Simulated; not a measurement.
# Bi6Cd2I2, a composed functional: a self-consistent calculation at fixed positions

Program: an electronic-structure code (development build), plane waves with its own PAW datasets. The cell is a known structure type with other elements put in, then strained and with its atoms displaced. It was generated, and needn't be a real material.

## Input

Lengths are in Å, energies in eV and positions fractional. Keys for the starting density, mixing and convergence are left out.

```yaml
crystal:
  lattice:
    - [0.036286, 4.300551, 0.016686]
    - [6.977983, -2.091159, 0.042463]
    - [0.08455, -0.039214, -10.359272]
  atoms:
    - { symbol: Bi, position: [0.301872, 0.578445, 0.306458] }
    - { symbol: Bi, position: [0.723071, 0.414703, 0.680794] }
    - { symbol: Cd, position: [0.012804, 0.998377, 0.50487] }
    - { symbol: Cd, position: [0.001889, 0.002091, 0.997813] }
    - { symbol: I, position: [0.346395, 0.720289, 0.927395] }
    - { symbol: I, position: [0.635213, 0.273343, 0.075574] }
    - { symbol: Bi, position: [0.933091, 0.854352, 0.24793] }
    - { symbol: Bi, position: [0.085938, 0.15887, 0.741618] }
    - { symbol: Bi, position: [0.35847, 0.707403, 0.558186] }
    - { symbol: Bi, position: [0.635819, 0.278009, 0.444229] }
kpoints:
  mp_grid: { grid: [4, 3, 2], shift: [0.0, 0.5, 0.0] }
magnetization:
  spin_polarized: false
scf:
  occupations: { method: fermi_dirac }
  lower_state_search: "off"
hamiltonian:
  pseudopotentials: { kind: paw }
  xc:
    exchange: { pbe: { weight: 1.0, kappa: 1.046, mu: 0.2581 } }
    correlation: pbe
basis:
  ecutwfc: 420
```

## Result

- Free energy: -106514.9580 eV per cell, -10651.4958 eV per atom (its zero depends on the PAW datasets)
- Energy extrapolated to zero smearing: -106514.8566 eV per cell
- Valence electrons: 164
- k-points at the start of the run: 14
- Spin: not polarised

Electrons near each atom are the smooth valence density's integral over a sphere (radii in Å: Bi 1.40, Cd 1.40, I 1.40). The spheres may overlap, only waves up to 11 Å⁻¹ are summed, and the values aren't ionic charges.

| Atom | Electrons |
|---|---|
| Bi 1 | 12.94 |
| Bi 2 | 13.05 |
| Cd 3 | 18.91 |
| Cd 4 | 18.73 |
| I 5 | 15.10 |
| I 6 | 15.10 |
| Bi 7 | 12.93 |
| Bi 8 | 12.98 |
| Bi 9 | 12.91 |
| Bi 10 | 12.96 |

Long-wave Fourier components of the smooth valence density, as its integral over the cell times exp(-iG·r), in electrons:

| h k l | d, Å | Re | Im |
|---|---|---|---|
| 0 0 1 | 10.359 | -8.78 | 0.33 |
| 0 1 0 | 6.996 | 18.2 | -1.51 |
| 0 1 1 | 5.800 | 18.5 | 1.08 |
| 0 1 -1 | 5.795 | -1.28 | 1.35 |
| 0 0 2 | 5.180 | 28.9 | -4.01 |
| 0 1 2 | 4.165 | 11.9 | -0.06 |
| 0 1 -2 | 4.161 | 41.5 | 0.19 |
| 1 0 0 | 4.130 | 16.2 | -3.31 |
| 1 -1 0 | 4.091 | 15.1 | -1.51 |
| 1 0 -1 | 3.846 | -5.40 | -2.36 |
| 1 0 1 | 3.827 | 5.41 | 2.06 |
| 1 -1 -1 | 3.815 | 3.30 | 1.80 |
| 1 -1 1 | 3.795 | -6.81 | -0.04 |
| 0 2 0 | 3.498 | -5.28 | -1.54 |

This state isn't known to be the ground state.
